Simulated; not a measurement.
# EuF2, PBE +U with spin-orbit coupling: a self-consistent calculation at fixed positions

Program: an electronic-structure code (development build), plane waves with its own PAW datasets. The cell is a known structure type with other elements put in, at an estimated volume. It was generated, and needn't be a real material.

## Input

Lengths are in Å, energies in eV and positions fractional. Keys for the starting density, mixing and convergence are left out.

```yaml
crystal:
  lattice:
    - [0.0, 2.96998349, 2.96998349]
    - [2.96998349, 0.0, 2.96998349]
    - [2.96998349, 2.96998349, 0.0]
  atoms:
    - { symbol: Eu, position: [0.0, 0.0, 0.0] }
    - { symbol: F, position: [0.25, 0.25, 0.25] }
    - { symbol: F, position: [0.75, 0.75, 0.75] }
kpoints:
  mp_grid: { grid: [5, 5, 5], shift: [0.0, 0.0, 0.0] }
magnetization:
  noncollinear: true
  spin_orbit: true
scf:
  occupations: { method: fermi_dirac }
hamiltonian:
  pseudopotentials: { kind: paw_fr }
  xc: pbe
  hubbard:
    projectors: all-electron-ortho-atomic
    sites: [{ species: Eu, l: f, u: 6.88, j: 0.51 }]
basis:
  ecutwfc: 420
```

## Result

- Free energy: -10392.2651 eV per cell, -3464.0884 eV per atom (its zero depends on the PAW datasets)
- Energy extrapolated to zero smearing: -10392.1928 eV per cell
- Valence electrons: 31
- k-points at the start of the run: 10
- Spin: spinor wavefunctions, with every site's spin moment under 0.01 μB

Electrons near each atom are the smooth valence density's integral over a sphere (radii in Å: Eu 1.40, F 0.96). The spheres may overlap, only waves up to 11 Å⁻¹ are summed, and the values aren't ionic charges.

| Atom | Electrons |
|---|---|
| Eu 1 | 14.56 |
| F 2 | 6.70 |
| F 3 | 6.70 |

Eigenvalues of the Hubbard occupation matrices (spin and orbital together):

- Eu 1 4f: 0.00 0.00 0.00 0.00 0.01 0.01 0.24 0.24 1.00 1.00 1.00 1.00 1.00 1.00

Long-wave Fourier components of the smooth valence density, as its integral over the cell times exp(-iG·r), in electrons:

| h k l | d, Å | Re | Im |
|---|---|---|---|
| 0 0 1 | 3.429 | 10.7 | 0.00 |
| 0 1 0 | 3.429 | 10.7 | 0.00 |
| 1 0 0 | 3.429 | 10.7 | 0.00 |
| 1 1 1 | 3.429 | 10.7 | 0.00 |
| 0 1 1 | 2.970 | -1.38 | 0.00 |
| 1 0 1 | 2.970 | -1.38 | 0.00 |
| 1 1 0 | 2.970 | -1.38 | 0.00 |
| 0 1 -1 | 2.100 | 14.9 | 0.00 |
| 1 0 -1 | 2.100 | 14.9 | 0.00 |
| 1 1 2 | 2.100 | 14.9 | 0.00 |
| 1 2 1 | 2.100 | 14.9 | 0.00 |
| 1 -1 0 | 2.100 | 14.9 | 0.00 |
| 2 1 1 | 2.100 | 14.9 | 0.00 |
| 0 1 2 | 1.791 | 4.90 | 0.00 |

A later search on this cell and these settings reached a state 1943 meV per atom lower, so the state above isn't the ground state.
